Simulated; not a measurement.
# CdNi3N, HSE06: a self-consistent calculation at fixed positions

Program: an electronic-structure code (development build), plane waves with its own PAW datasets. The cell is strained, with displaced atoms. It was generated, and needn't be a real material.

## Input

Lengths are in Å, energies in eV and positions fractional. Keys for the starting density, mixing and convergence are left out.

```yaml
crystal:
  lattice:
    - [3.809424, 0.034491, -0.078748]
    - [0.034491, 3.742539, -0.004383]
    - [-0.078748, -0.004383, 3.74381]
  atoms:
    - { symbol: Cd, position: [0.978266, 0.947919, 0.999027] }
    - { symbol: Ni, position: [0.016919, 0.48649, 0.40949], spin: 2.0 }
    - { symbol: Ni, position: [0.554596, 0.996874, 0.4917], spin: 2.0 }
    - { symbol: Ni, position: [0.461393, 0.506456, 0.987465], spin: 2.0 }
    - { symbol: "N", position: [0.508024, 0.5182, 0.493274] }
kpoints:
  mp_grid: { grid: [5, 5, 5], shift: [0, 0, 0] }
magnetization:
  spin_polarized: true
scf:
  occupations: { method: fermi_dirac }
hamiltonian:
  pseudopotentials: { kind: paw }
  xc: hse06
basis:
  ecutwfc: 420
```

## Result

- Free energy: -26154.4485 eV per cell, -5230.8897 eV per atom (its zero depends on the PAW datasets)
- Energy extrapolated to zero smearing: -26154.4339 eV per cell
- Valence electrons: 79
- k-points at the start of the run: 63
- Spin: collinear
- Total spin moment of the cell: about 1.1 μB

Electrons near each atom are the smooth valence density's integral over a sphere (radii in Å: Cd 1.40, Ni 1.38, N 1.02). The spheres may overlap, only waves up to 11 Å⁻¹ are summed, and the values aren't ionic charges. The spin moments are the program's own, from other spheres that don't overlap.

| Atom | Electrons | Spin moment, μB |
|---|---|---|
| Cd 1 | 19.17 | -0.01 |
| Ni 2 | 18.41 | 0.52 |
| Ni 3 | 18.51 | 0.30 |
| Ni 4 | 18.48 | 0.44 |
| N 5 | 5.22 | -0.13 |

Long-wave Fourier components of the smooth valence density, as its integral over the cell times exp(-iG·r), in electrons:

| h k l | d, Å | Re | Im |
|---|---|---|---|
| 1 0 0 | 3.806 | -2.39 | 2.15 |
| 0 1 0 | 3.742 | -4.20 | 5.01 |
| 0 0 1 | 3.741 | -1.15 | -7.73 |
| 1 0 -1 | 2.726 | 4.52 | 2.37 |
| 1 1 0 | 2.693 | 1.57 | 12.1 |
| 0 1 -1 | 2.648 | 0.36 | -0.60 |
| 1 -1 0 | 2.645 | 2.74 | 8.47 |
| 0 1 1 | 2.643 | -0.88 | 10.1 |
| 1 0 1 | 2.614 | 3.69 | -11.7 |
| 1 1 -1 | 2.218 | 38.3 | -4.06 |
| 1 -1 -1 | 2.188 | 37.2 | -12.1 |
| 1 1 1 | 2.155 | 37.7 | 10.8 |
| 1 -1 1 | 2.132 | 38.6 | 2.55 |
| 2 0 0 | 1.903 | 36.8 | -1.68 |

This state isn't known to be the ground state.
